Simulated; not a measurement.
# BaS, HSE06: a self-consistent calculation at fixed positions

Program: an electronic-structure code (development build), plane waves with its own PAW datasets. The cell matches entry 9008600 of the Crystallography Open Database, at 1.019 times its volume per atom.

## Input

Lengths are in Å, energies in eV and positions fractional. Keys for the starting density, mixing and convergence are left out.

```yaml
crystal:
  lattice:
    - [0.0, 3.213839, 3.213839]
    - [3.213839, 0.0, 3.213839]
    - [3.213839, 3.213839, 0.0]
  atoms:
    - { symbol: Ba, position: [0.0, 0.0, 0.0] }
    - { symbol: S, position: [0.5, 0.5, 0.5] }
kpoints:
  mp_grid: { grid: [3, 3, 3], shift: [0, 0, 0] }
magnetization:
  spin_polarized: false
scf:
  occupations: { method: fermi_dirac }
hamiltonian:
  pseudopotentials: { kind: paw }
  xc: hse06
basis:
  ecutwfc: 420
```

## Result

The hybrid ran on the mesh above. Its free energy and density were then corrected to a 5×5×5 mesh, by adding the change that a PBE run showed between the two meshes.

- Free energy: -6861.4745 eV per cell, -3430.7372 eV per atom (its zero depends on the PAW datasets)
- Valence electrons: 16
- k-points at the start of the run: 4
- Spin: not polarised

Electrons near each atom are the smooth valence density's integral over a sphere (radii in Å: Ba 1.40, S 1.32). The spheres may overlap, only waves up to 11 Å⁻¹ are summed, and the values aren't ionic charges.

| Atom | Electrons |
|---|---|
| Ba 1 | 7.34 |
| S 2 | 5.33 |

Long-wave Fourier components of the smooth valence density, as its integral over the cell times exp(-iG·r), in electrons:

| h k l | d, Å | Re | Im |
|---|---|---|---|
| 0 1 0 | 3.711 | 1.05 | 0.00 |
| 1 0 0 | 3.711 | 1.05 | 0.00 |
| 1 1 1 | 3.711 | 1.05 | 0.00 |
| 0 0 1 | 3.711 | 1.05 | 0.00 |
| 0 1 1 | 3.214 | 6.95 | 0.00 |
| 1 0 1 | 3.214 | 6.95 | 0.00 |
| 1 1 0 | 3.214 | 6.95 | 0.00 |
| 0 1 -1 | 2.272 | 2.96 | 0.00 |
| 1 0 -1 | 2.272 | 2.96 | 0.00 |
| 1 2 1 | 2.272 | 2.96 | 0.00 |
| 1 -1 0 | 2.272 | 2.96 | 0.00 |
| 2 1 1 | 2.272 | 2.96 | 0.00 |
| 1 1 2 | 2.272 | 2.96 | 0.00 |
| 0 1 2 | 1.938 | 0.23 | 0.00 |

This state isn't known to be the ground state.
